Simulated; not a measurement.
# Ni2Pr2, PBE: a self-consistent calculation at fixed positions

Program: an electronic-structure code (development build), plane waves with its own PAW datasets. The cell matches entry 1534001 of the Crystallography Open Database, at 1.015 times its volume per atom.

## Input

Lengths are in Å, energies in eV and positions fractional. Keys for the starting density, mixing and convergence are left out.

```yaml
crystal:
  lattice:
    - [1.9247744, 5.2974382, 0.0]
    - [1.9247744, -5.2974382, 0.0]
    - [0.0, 0.0, -4.39049748]
  atoms:
    - { symbol: Ni, position: [0.0724, 0.9276, 0.25], spin: 2, spin_axis: [-0.57521, 0.32632, -0.7501] }
    - { symbol: Ni, position: [0.9276, 0.0724, 0.75], spin: 2, spin_axis: [-0.51594, 0.65013, 0.5578] }
    - { symbol: Pr, position: [0.36178, 0.63822, 0.25], spin: 2, spin_axis: [-0.48687, 0.85456, -0.1808] }
    - { symbol: Pr, position: [0.63822, 0.36178, 0.75], spin: 2, spin_axis: [0.27038, -0.47072, 0.83983] }
kpoints:
  mp_grid: { grid: [5, 5, 4], shift: [0.0, 0.0, 0.5] }
magnetization:
  noncollinear: true
  spin_orbit: false
scf:
  occupations: { method: cold, width: 0.2016 }
hamiltonian:
  pseudopotentials: { kind: paw }
  xc: pbe
basis:
  ecutwfc: 420
```

## Result

- Free energy: -25549.6478 eV per cell, -6387.4119 eV per atom (its zero depends on the PAW datasets)
- Energy extrapolated to zero smearing: -25549.6346 eV per cell
- Valence electrons: 62
- k-points at the start of the run: 30
- Spin: spinor wavefunctions
- Total spin moment of the cell: about (-0.5, 1.4, 4.3) μB

Electrons near each atom are the smooth valence density's integral over a sphere (radii in Å: Ni 1.38, Pr 1.40). The spheres may overlap, only waves up to 11 Å⁻¹ are summed, and the values aren't ionic charges. The spin moments are the program's own, under a smooth weight round each atom that overlaps its neighbours', so an atom can show some of a neighbour's spin and they needn't add up to the total.

| Atom | Electrons | Spin moment (x, y, z), μB |
|---|---|---|
| Ni 1 | 17.57 | 0.01, -0.04, -0.11 |
| Ni 2 | 17.57 | 0.01, -0.04, -0.11 |
| Pr 3 | 10.47 | -0.22, 0.60, 1.86 |
| Pr 4 | 10.47 | -0.22, 0.60, 1.86 |

Long-wave Fourier components of the smooth valence density, as its integral over the cell times exp(-iG·r), in electrons:

| h k l | d, Å | Re | Im |
|---|---|---|---|
| 1 -1 0 | 5.297 | 17.0 | 0.00 |
| 0 1 0 | 3.618 | 17.4 | 0.00 |
| 1 0 0 | 3.618 | 17.4 | 0.00 |
| 1 -1 1 | 3.380 | -9.81 | 0.00 |
| 1 -1 -1 | 3.380 | 9.81 | 0.00 |
| 0 1 1 | 2.792 | 19.2 | 0.00 |
| 0 1 -1 | 2.792 | -19.2 | 0.00 |
| 1 0 1 | 2.792 | -19.2 | 0.00 |
| 1 0 -1 | 2.792 | 19.2 | 0.00 |
| 2 -2 0 | 2.649 | -15.2 | 0.00 |
| 1 -2 0 | 2.602 | 12.8 | 0.00 |
| 2 -1 0 | 2.602 | 12.8 | 0.00 |
| 2 -2 1 | 2.268 | -24.5 | 0.00 |
| 2 -2 -1 | 2.268 | 24.5 | 0.00 |

This state isn't known to be the ground state. An open f shell has many self-consistent states, and a run often ends in a higher one.
